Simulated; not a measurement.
# O12RuCoRe2Sr4, a composed functional: a self-consistent calculation at fixed positions

Program: an electronic-structure code (development build), plane waves with its own PAW datasets. The cell is a crystal's, with a point defect. It was generated, and needn't be a real material.

## Input

Lengths are in Å, energies in eV and positions fractional. Keys for the starting density, mixing and convergence are left out.

```yaml
crystal:
  lattice:
    - [-2.88699, 2.865757, 4.101536]
    - [5.749624, -0.021093, -0.002283]
    - [2.844803, 8.59179, -4.127216]
  atoms:
    - { symbol: O, position: [0.106744, 0.279678, 0.11375] }
    - { symbol: O, position: [0.619353, 0.279996, 0.615255] }
    - { symbol: O, position: [0.144967, 0.773043, 0.148867] }
    - { symbol: O, position: [0.64039, 0.77296, 0.649395] }
    - { symbol: O, position: [0.395917, 0.714133, 0.387913] }
    - { symbol: O, position: [0.881152, 0.697363, 0.888165] }
    - { symbol: O, position: [0.352333, 0.229871, 0.352646] }
    - { symbol: O, position: [0.85877, 0.229494, 0.854766] }
    - { symbol: Ru, position: [0.008139, 0.005704, 0.998637], spin: 2.0 }
    - { symbol: Co, position: [0.506555, 0.005852, 0.49968], spin: 3.0 }
    - { symbol: Re, position: [0.246933, 0.499794, 0.256569], spin: 2.0 }
    - { symbol: Re, position: [0.742558, 0.496777, 0.752129], spin: 2.0 }
    - { symbol: Sr, position: [0.122864, 0.247156, 0.62607] }
    - { symbol: Sr, position: [0.621445, 0.245049, 0.123868] }
    - { symbol: Sr, position: [0.372541, 0.748493, 0.874884] }
    - { symbol: Sr, position: [0.87259, 0.754992, 0.374294] }
    - { symbol: O, position: [0.388868, 0.255333, 0.872918] }
    - { symbol: O, position: [0.886046, 0.251118, 0.372773] }
    - { symbol: O, position: [0.113747, 0.742595, 0.627269] }
    - { symbol: O, position: [0.610094, 0.732104, 0.135657] }
kpoints:
  mp_grid: { grid: [4, 4, 2], shift: [0.0, 0.5, 0.5] }
magnetization:
  spin_polarized: true
scf:
  occupations: { method: fermi_dirac }
hamiltonian:
  pseudopotentials: { kind: paw }
  xc: { exchange: slater, correlation: pbe }
basis:
  ecutwfc: 420
```

## Result

- Free energy: -51967.0275 eV per cell, -2598.3514 eV per atom (its zero depends on the PAW datasets)
- Energy extrapolated to zero smearing: -51966.8506 eV per cell
- Valence electrons: 175
- k-points at the start of the run: 16
- Spin: collinear
- Total spin moment of the cell: about 2.0 μB

Electrons near each atom are the smooth valence density's integral over a sphere (radii in Å: O 0.95, Ru 1.40, Co 1.39, Re 1.40, Sr 1.40). The spheres may overlap, only waves up to 11 Å⁻¹ are summed, and the values aren't ionic charges. The spin moments are the program's own, from other spheres that don't overlap.

| Atom | Electrons | Spin moment, μB |
|---|---|---|
| O 1 | 5.59 | -0.02 |
| O 2 | 5.58 | 0.06 |
| O 3 | 5.60 | -0.03 |
| O 4 | 5.58 | 0.04 |
| O 5 | 5.60 | 0.03 |
| O 6 | 5.62 | -0.01 |
| O 7 | 5.60 | 0.03 |
| O 8 | 5.60 | -0.02 |
| Ru 9 | 15.13 | -0.07 |
| Co 10 | 16.50 | 2.32 |
| Re 11 | 14.26 | -0.15 |
| Re 12 | 14.26 | -0.10 |
| Sr 13 | 7.98 | 0.00 |
| Sr 14 | 7.98 | 0.00 |
| Sr 15 | 7.98 | 0.00 |
| Sr 16 | 7.98 | 0.00 |
| O 17 | 5.63 | -0.02 |
| O 18 | 5.60 | 0.05 |
| O 19 | 5.55 | 0.04 |
| O 20 | 5.58 | -0.01 |

Long-wave Fourier components of the smooth valence density, as its integral over the cell times exp(-iG·r), in electrons:

| h k l | d, Å | Re | Im |
|---|---|---|---|
| 0 0 1 | 9.417 | -1.72 | -0.04 |
| 1 0 0 | 4.932 | -2.42 | 0.36 |
| 1 -1 0 | 4.916 | -1.86 | 0.42 |
| 0 1 1 | 4.888 | -1.98 | -0.79 |
| 1 -1 -1 | 4.712 | 1.67 | -1.11 |
| 0 0 2 | 4.709 | 0.82 | 1.53 |
| 0 1 0 | 4.708 | 2.28 | -1.51 |
| 1 0 1 | 4.689 | 1.54 | -1.22 |
| 1 0 -1 | 4.107 | 42.4 | -0.41 |
| 1 -1 1 | 4.073 | 40.7 | -2.57 |
| 0 1 2 | 4.043 | 40.3 | -2.85 |
| 0 1 -1 | 3.755 | -3.39 | -0.01 |
| 1 -1 -2 | 3.746 | -2.38 | -1.19 |
| 1 0 2 | 3.716 | -1.48 | -0.22 |

This state isn't known to be the ground state.
